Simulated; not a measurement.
# Cu4H3, PBEsol +U: a self-consistent calculation at fixed positions

Program: an electronic-structure code (development build), plane waves with its own PAW datasets. The cell is a crystal's, with a point defect. It was generated, and needn't be a real material.

## Input

Lengths are in Å, energies in eV and positions fractional. Keys for the starting density, mixing and convergence are left out.

```yaml
crystal:
  lattice:
    - [4.466548, 2.516175, -0.009953]
    - [-1.483754, 2.507349, 0.00508]
    - [1.479409, 2.514196, 4.749265]
  atoms:
    - { symbol: Cu, position: [0.184317, 0.49799, 0.98691] }
    - { symbol: Cu, position: [0.698094, 0.04461, 0.948999] }
    - { symbol: Cu, position: [0.063198, 0.747435, 0.524847] }
    - { symbol: Cu, position: [0.537123, 0.232692, 0.514309] }
    - { symbol: H, position: [0.465175, 0.791804, 0.385936] }
    - { symbol: H, position: [0.983337, 0.331359, 0.388249] }
    - { symbol: H, position: [0.856592, 0.553882, 0.877724] }
kpoints:
  mp_grid: { grid: [4, 6, 4], shift: [0.5, 0.0, 0.5] }
magnetization:
  spin_polarized: false
scf:
  occupations: { method: fermi_dirac, width: 0.0347 }
  lower_state_search: "off"
hamiltonian:
  pseudopotentials: { kind: paw }
  xc: pbesol
  hubbard:
    projectors: all-electron-ortho-atomic
    sites: [{ species: Cu, l: d, u_eff: 3.63 }]
basis:
  ecutwfc: 420
```

## Result

- Free energy: -26398.6099 eV per cell, -3771.2300 eV per atom (its zero depends on the PAW datasets)
- Energy extrapolated to zero smearing: -26398.6066 eV per cell
- Valence electrons: 79
- k-points at the start of the run: 48
- Spin: not polarised

Electrons near each atom are the smooth valence density's integral over a sphere (radii in Å: Cu 1.40, H 0.66). The spheres may overlap, only waves up to 11 Å⁻¹ are summed, and the values aren't ionic charges.

| Atom | Electrons |
|---|---|
| Cu 1 | 18.25 |
| Cu 2 | 18.62 |
| Cu 3 | 18.70 |
| Cu 4 | 18.46 |
| H 5 | 0.67 |
| H 6 | 0.64 |
| H 7 | 0.73 |

Eigenvalues of the Hubbard occupation matrices (for one spin):

- Cu 1 3d: 0.98 0.99 0.99 0.99 0.99
- Cu 2 3d: 0.97 0.98 0.99 0.99 0.99
- Cu 3 3d: 0.97 0.98 0.98 0.99 0.99
- Cu 4 3d: 0.97 0.98 0.99 0.99 0.99

Long-wave Fourier components of the smooth valence density, as its integral over the cell times exp(-iG·r), in electrons:

| h k l | d, Å | Re | Im |
|---|---|---|---|
| 0 0 1 | 4.752 | -1.29 | 10.4 |
| 1 0 0 | 4.518 | 0.99 | -1.56 |
| 1 0 1 | 4.504 | -0.66 | 2.95 |
| 0 1 1 | 2.788 | -2.60 | -0.86 |
| 0 1 0 | 2.782 | -0.01 | -3.74 |
| 1 0 -1 | 2.699 | 5.31 | 2.20 |
| 1 0 2 | 2.690 | -6.39 | -6.83 |
| 2 0 1 | 2.563 | -36.2 | -4.31 |
| 1 -1 0 | 2.556 | -23.5 | -1.11 |
| 1 1 1 | 2.510 | -21.4 | 0.06 |
| 0 0 2 | 2.376 | 48.0 | 5.12 |
| 2 0 0 | 2.259 | 2.29 | -30.3 |
| 1 -1 -1 | 2.256 | -1.73 | 46.6 |
| 2 0 2 | 2.252 | 4.61 | -40.0 |

This state isn't known to be the ground state.
